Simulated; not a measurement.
# Os2Ga4, r2SCAN +U with spin-orbit coupling: a self-consistent calculation at fixed positions

Program: an electronic-structure code (development build), plane waves with its own PAW datasets. The cell matches entry 1522721 of the Crystallography Open Database, at 0.978 times its volume per atom.

## Input

Lengths are in Å, energies in eV and positions fractional. Keys for the starting density, mixing and convergence are left out.

```yaml
crystal:
  lattice:
    - [0.0, 4.704868, 0.0]
    - [0.0, -2.352434, 4.341084]
    - [4.090456, 2.352434, 0.0]
  atoms:
    - { symbol: Os, position: [0.0, 0.0, 0.0], spin: 2, spin_axis: [0.86687, 0.49854, 0.0] }
    - { symbol: Os, position: [0.25, 0.5, 0.5], spin: 2, spin_axis: [0.86687, 0.49854, 0.0] }
    - { symbol: Ga, position: [0.67, 0.0, 0.66] }
    - { symbol: Ga, position: [0.33, 0.0, 0.34] }
    - { symbol: Ga, position: [0.58, 0.5, 0.84] }
    - { symbol: Ga, position: [0.92, 0.5, 0.16] }
kpoints:
  mp_grid: { grid: [5, 4, 5], shift: [0.0, 0.0, 0.5] }
magnetization:
  noncollinear: true
  spin_orbit: true
scf:
  occupations: { method: fermi_dirac }
hamiltonian:
  pseudopotentials: { kind: paw_fr }
  xc: r2scan
  hubbard:
    projectors: all-electron-ortho-atomic
    sites: [{ species: Os, l: d, u_eff: 2.37 }]
basis:
  ecutwfc: 500
```

## Result

- Free energy: -37893.5516 eV per cell, -6315.5919 eV per atom (its zero depends on the PAW datasets)
- Energy extrapolated to zero smearing: -37893.5510 eV per cell
- Valence electrons: 84
- k-points at the start of the run: 51
- Spin: spinor wavefunctions, with every site's spin moment under 0.01 μB

Electrons near each atom are the smooth valence density's integral over a sphere (radii in Å: Os 1.40, Ga 1.40). The spheres may overlap, only waves up to 11 Å⁻¹ are summed, and the values aren't ionic charges.

| Atom | Electrons |
|---|---|
| Os 1 | 15.06 |
| Os 2 | 15.06 |
| Ga 3 | 12.54 |
| Ga 4 | 12.54 |
| Ga 5 | 12.54 |
| Ga 6 | 12.54 |

Eigenvalues of the Hubbard occupation matrices (spin and orbital together):

- Os 1 5d: 0.65 0.65 0.71 0.71 0.72 0.72 0.78 0.78 0.81 0.81
- Os 2 5d: 0.65 0.65 0.71 0.71 0.72 0.72 0.78 0.78 0.81 0.81

Long-wave Fourier components of the smooth valence density, as its integral over the cell times exp(-iG·r), in electrons:

| h k l | d, Å | Re | Im |
|---|---|---|---|
| 1 0 0 | 3.692 | 1.29 | -1.29 |
| 1 0 1 | 3.692 | 1.29 | 1.29 |
| 1 -1 0 | 3.692 | 1.29 | 1.29 |
| 1 -1 1 | 3.692 | 1.29 | -1.29 |
| 0 1 1 | 2.977 | -1.17 | 0.00 |
| 0 1 -1 | 2.977 | -1.17 | 0.00 |
| 1 1 0 | 2.360 | -0.79 | -0.79 |
| 1 1 1 | 2.360 | -0.79 | 0.79 |
| 1 -2 0 | 2.360 | -0.79 | 0.79 |
| 1 -2 1 | 2.360 | -0.79 | -0.79 |
| 1 0 2 | 2.277 | 21.7 | -21.7 |
| 1 0 -1 | 2.277 | 21.7 | 21.7 |
| 1 -1 2 | 2.277 | 21.7 | 21.7 |
| 1 -1 -1 | 2.277 | 21.7 | -21.7 |

This state isn't known to be the ground state.
